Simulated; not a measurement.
# ZrCo3H2, HSE06: a self-consistent calculation at fixed positions

Program: an electronic-structure code (development build), plane waves with its own PAW datasets. The cell is a known structure type with other elements put in, at an estimated volume. It was generated, and needn't be a real material.

## Input

Lengths are in Å, energies in eV and positions fractional. Keys for the starting density, mixing and convergence are left out.

```yaml
crystal:
  lattice:
    - [2.461647, 4.263696, 0.0]
    - [-2.461647, 4.263696, 0.0]
    - [0.0, 0.0, 3.080729]
  atoms:
    - { symbol: Zr, position: [0.0, 0.0, 0.0] }
    - { symbol: Co, position: [0.5, 0.5, 0.5], spin: 3.0 }
    - { symbol: Co, position: [0.5, 0.0, 0.5], spin: -3.0 }
    - { symbol: Co, position: [0.0, 0.5, 0.5], spin: 3.0 }
    - { symbol: H, position: [0.3333, 0.3334, 0.0] }
    - { symbol: H, position: [0.6666, 0.6667, 0.0] }
kpoints:
  mp_grid: { grid: [4, 4, 6], shift: [0, 0, 0] }
magnetization:
  spin_polarized: true
scf:
  occupations: { method: gaussian, width: 0.0587 }
hamiltonian:
  pseudopotentials: { kind: paw }
  xc: hse06
basis:
  ecutwfc: 420
```

## Result

- Free energy: -19589.9244 eV per cell, -3264.9874 eV per atom (its zero depends on the PAW datasets)
- Energy extrapolated to zero smearing: -19589.9240 eV per cell
- Valence electrons: 65
- k-points at the start of the run: 40
- Spin: collinear
- Total spin moment of the cell: about 2.0 μB

Electrons near each atom are the smooth valence density's integral over a sphere (radii in Å: Zr 1.40, Co 1.39, H 0.66). The spheres may overlap, only waves up to 11 Å⁻¹ are summed, and the values aren't ionic charges. The spin moments are the program's own, from other spheres that don't overlap.

| Atom | Electrons | Spin moment, μB |
|---|---|---|
| Zr 1 | 9.88 | 0.05 |
| Co 2 | 16.76 | 1.87 |
| Co 3 | 16.75 | -1.83 |
| Co 4 | 16.76 | 1.87 |
| H 5 | 0.58 | 0.00 |
| H 6 | 0.58 | 0.00 |

Long-wave Fourier components of the smooth valence density, as its integral over the cell times exp(-iG·r), in electrons:

| h k l | d, Å | Re | Im |
|---|---|---|---|
| 0 1 0 | 4.264 | -7.01 | 0.00 |
| 1 0 0 | 4.264 | -7.01 | 0.00 |
| 1 1 0 | 4.264 | -7.00 | 0.00 |
| 0 0 1 | 3.081 | -31.4 | 0.00 |
| 0 1 1 | 2.497 | 15.3 | 0.00 |
| 0 1 -1 | 2.497 | 15.3 | 0.00 |
| 1 0 1 | 2.497 | 15.2 | 0.00 |
| 1 0 -1 | 2.497 | 15.2 | 0.00 |
| 1 1 1 | 2.497 | 15.2 | 0.00 |
| 1 1 -1 | 2.497 | 15.2 | 0.00 |
| 1 -1 0 | 2.462 | -5.72 | 0.00 |
| 1 2 0 | 2.462 | -5.72 | 0.00 |
| 2 1 0 | 2.462 | -5.73 | 0.00 |
| 0 2 0 | 2.132 | 33.3 | 0.00 |

This state isn't known to be the ground state.
